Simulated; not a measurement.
# SbHoNi, HSE06: a self-consistent calculation at fixed positions

Program: an electronic-structure code (development build), plane waves with its own PAW datasets. The cell is a known structure type with other elements put in, at an estimated volume. It was generated, and needn't be a real material.

## Input

Lengths are in Å, energies in eV and positions fractional. Keys for the starting density, mixing and convergence are left out.

```yaml
crystal:
  lattice:
    - [0.0, 3.145572, 3.145572]
    - [3.145572, 0.0, 3.145572]
    - [3.145572, 3.145572, 0.0]
  atoms:
    - { symbol: Sb, position: [0.0, 0.0, 0.0] }
    - { symbol: Ho, position: [0.5, 0.5, 0.5] }
    - { symbol: Ni, position: [0.25, 0.25, 0.25] }
kpoints:
  mp_grid: { grid: [3, 3, 3], shift: [0, 0, 0] }
magnetization:
  spin_polarized: false
scf:
  occupations: { method: fermi_dirac }
hamiltonian:
  pseudopotentials: { kind: paw }
  xc: hse06
basis:
  ecutwfc: 420
```

## Result

The hybrid ran on the mesh above. Its free energy and density were then corrected to a 5×5×5 mesh, by adding the change that a PBE run showed between the two meshes.

- Free energy: -23644.0905 eV per cell, -7881.3635 eV per atom (its zero depends on the PAW datasets)
- Valence electrons: 54
- Spin: not polarised

Electrons near each atom are the smooth valence density's integral over a sphere (radii in Å: Sb 1.40, Ho 1.40, Ni 1.38). The spheres may overlap, only waves up to 11 Å⁻¹ are summed, and the values aren't ionic charges.

| Atom | Electrons |
|---|---|
| Sb 1 | 13.31 |
| Ho 2 | 18.94 |
| Ni 3 | 17.89 |

Long-wave Fourier components of the smooth valence density, as its integral over the cell times exp(-iG·r), in electrons:

| h k l | d, Å | Re | Im |
|---|---|---|---|
| 0 1 0 | 3.632 | -4.85 | -14.9 |
| 1 0 0 | 3.632 | -4.85 | -14.9 |
| 0 0 1 | 3.632 | -4.84 | -14.9 |
| 1 1 1 | 3.632 | -4.84 | 14.9 |
| 0 1 1 | 3.146 | 9.10 | 0.00 |
| 1 0 1 | 3.146 | 9.10 | 0.00 |
| 1 1 0 | 3.146 | 9.10 | -0.01 |
| 1 -1 0 | 2.224 | 28.5 | 0.00 |
| 0 1 -1 | 2.224 | 28.5 | -0.01 |
| 1 0 -1 | 2.224 | 28.5 | -0.01 |
| 1 2 1 | 2.224 | 28.5 | -0.01 |
| 2 1 1 | 2.224 | 28.5 | -0.01 |
| 1 1 2 | 2.224 | 28.4 | 0.00 |
| 0 2 1 | 1.897 | -3.28 | 9.98 |

A later search on this cell and these settings reached a lower state, so the state above isn't the ground state.
